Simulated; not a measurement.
# Te6Mo5Ag, PBE: a self-consistent calculation at fixed positions

Program: an electronic-structure code (development build), plane waves with its own PAW datasets. The cell is a crystal's, with a point defect. It was generated, and needn't be a real material.

## Input

Lengths are in Å, energies in eV and positions fractional. Keys for the starting density, mixing and convergence are left out.

```yaml
crystal:
  lattice:
    - [-0.075811, 4.509008, -0.111553]
    - [8.421157, -2.398768, 0.146604]
    - [4.135643, 0.122125, -8.000397]
  atoms:
    - { symbol: Te, position: [0.888915, 0.81391, 0.646186] }
    - { symbol: Te, position: [0.108706, 0.215519, 0.3749] }
    - { symbol: Mo, position: [0.67277, 0.438571, 0.715837] }
    - { symbol: Ag, position: [0.950674, 0.99217, 0.993566] }
    - { symbol: Mo, position: [0.788361, 0.687271, 0.407237] }
    - { symbol: Mo, position: [0.184573, 0.323793, 0.616442] }
    - { symbol: Te, position: [0.745766, 0.603878, 0.138806] }
    - { symbol: Te, position: [0.180895, 0.378958, 0.909507] }
    - { symbol: Te, position: [0.536884, 0.075161, 0.777572] }
    - { symbol: Te, position: [0.478438, 0.919329, 0.280162] }
    - { symbol: Mo, position: [0.610879, 0.358369, 0.407044] }
    - { symbol: Mo, position: [0.320574, 0.646691, 0.560169] }
kpoints:
  mp_grid: { grid: [4, 3, 3], shift: [0.5, 0.0, 0.0] }
magnetization:
  spin_polarized: false
scf:
  occupations: { method: fermi_dirac }
  lower_state_search: "off"
hamiltonian:
  pseudopotentials: { kind: paw }
  xc: pbe
basis:
  ecutwfc: 420
```

## Result

- Free energy: -74247.3733 eV per cell, -6187.2811 eV per atom (its zero depends on the PAW datasets)
- Energy extrapolated to zero smearing: -74247.2643 eV per cell
- Valence electrons: 185
- k-points at the start of the run: 18
- Spin: not polarised

Electrons near each atom are the smooth valence density's integral over a sphere (radii in Å: Te 1.40, Mo 1.40, Ag 1.40). The spheres may overlap, only waves up to 11 Å⁻¹ are summed, and the values aren't ionic charges.

| Atom | Electrons |
|---|---|
| Te 1 | 14.13 |
| Te 2 | 14.36 |
| Mo 3 | 12.90 |
| Ag 4 | 18.00 |
| Mo 5 | 12.94 |
| Mo 6 | 12.91 |
| Te 7 | 14.30 |
| Te 8 | 14.22 |
| Te 9 | 14.15 |
| Te 10 | 14.25 |
| Mo 11 | 13.10 |
| Mo 12 | 13.09 |

Long-wave Fourier components of the smooth valence density, as its integral over the cell times exp(-iG·r), in electrons:

| h k l | d, Å | Re | Im |
|---|---|---|---|
| 0 0 1 | 8.038 | -25.3 | 10.3 |
| 0 1 0 | 7.481 | -7.74 | -4.74 |
| 0 1 1 | 7.380 | 34.2 | -8.39 |
| 0 1 -1 | 4.548 | 5.43 | 0.37 |
| 0 1 2 | 4.481 | 22.3 | 13.8 |
| 1 -1 0 | 4.376 | 34.8 | -0.09 |
| 1 0 0 | 4.251 | 3.51 | 13.9 |
| 0 2 1 | 4.189 | 29.8 | 5.50 |
| 1 0 1 | 4.061 | 21.8 | 8.22 |
| 0 0 2 | 4.019 | 0.20 | 6.31 |
| 1 -1 -1 | 3.988 | 6.47 | 7.94 |
| 0 2 0 | 3.740 | 2.70 | 13.0 |
| 1 -1 1 | 3.713 | -1.50 | 3.06 |
| 0 2 2 | 3.690 | -14.2 | -8.01 |

This state isn't known to be the ground state.
